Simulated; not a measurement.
# Cs2Bi2O4, r2SCAN: a self-consistent calculation at fixed positions

Program: an electronic-structure code (development build), plane waves with its own PAW datasets. The cell is a known structure type with other elements put in, at an estimated volume. It was generated, and needn't be a real material.

## Input

Lengths are in Å, energies in eV and positions fractional. Keys for the starting density, mixing and convergence are left out.

```yaml
crystal:
  lattice:
    - [4.097064, 4.941578, 0.0]
    - [4.097064, -4.941578, 0.0]
    - [2.980127, 0.0, -4.787774]
  atoms:
    - { symbol: Cs, position: [0.64782, 0.35218, 0.75] }
    - { symbol: Cs, position: [0.35218, 0.64782, 0.25] }
    - { symbol: Bi, position: [0.08025, 0.91975, 0.75] }
    - { symbol: Bi, position: [0.91975, 0.08025, 0.25] }
    - { symbol: O, position: [0.7868, 0.8742, 0.7015] }
    - { symbol: O, position: [0.1258, 0.2132, 0.7985] }
    - { symbol: O, position: [0.2132, 0.1258, 0.2985] }
    - { symbol: O, position: [0.8742, 0.7868, 0.2015] }
kpoints:
  mp_grid: { grid: [3, 3, 4], shift: [0.5, 0.5, 0.5] }
magnetization:
  spin_polarized: false
scf:
  occupations: { method: fermi_dirac }
  lower_state_search: "off"
hamiltonian:
  pseudopotentials: { kind: paw }
  xc: r2scan
total_charge: 2
basis:
  ecutwfc: 500
```

## Result

- Free energy: -38480.2630 eV per cell, -4810.0329 eV per atom (its zero depends on the PAW datasets)
- Energy extrapolated to zero smearing: -38480.2265 eV per cell
- Valence electrons: 70
- k-points at the start of the run: 12
- Spin: not polarised

Electrons near each atom are the smooth valence density's integral over a sphere (radii in Å: Cs 1.40, Bi 1.40, O 0.95). The spheres may overlap, only waves up to 11 Å⁻¹ are summed, and the values aren't ionic charges.

| Atom | Electrons |
|---|---|
| Cs 1 | 6.63 |
| Cs 2 | 6.63 |
| Bi 3 | 13.04 |
| Bi 4 | 13.04 |
| O 5 | 5.64 |
| O 6 | 5.64 |
| O 7 | 5.64 |
| O 8 | 5.64 |

Long-wave Fourier components of the smooth valence density, as its integral over the cell times exp(-iG·r), in electrons:

| h k l | d, Å | Re | Im |
|---|---|---|---|
| 0 1 0 | 5.689 | 23.8 | 0.00 |
| 1 0 0 | 5.689 | 23.8 | 0.00 |
| 1 -1 0 | 4.942 | 27.5 | 0.00 |
| 0 1 1 | 4.834 | -0.31 | 0.00 |
| 1 0 1 | 4.834 | 0.31 | 0.00 |
| 1 1 0 | 3.478 | 15.3 | 0.00 |
| 1 -1 1 | 3.439 | 12.6 | 0.00 |
| 1 -1 -1 | 3.439 | -12.6 | 0.00 |
| 0 2 1 | 3.104 | -27.2 | 0.00 |
| 2 0 1 | 3.104 | 27.2 | 0.00 |
| 0 1 -1 | 3.068 | -0.73 | 0.00 |
| 1 0 -1 | 3.068 | 0.73 | 0.00 |
| 1 -2 0 | 2.977 | 12.1 | 0.00 |
| 2 -1 0 | 2.977 | 12.1 | 0.00 |

This state isn't known to be the ground state.
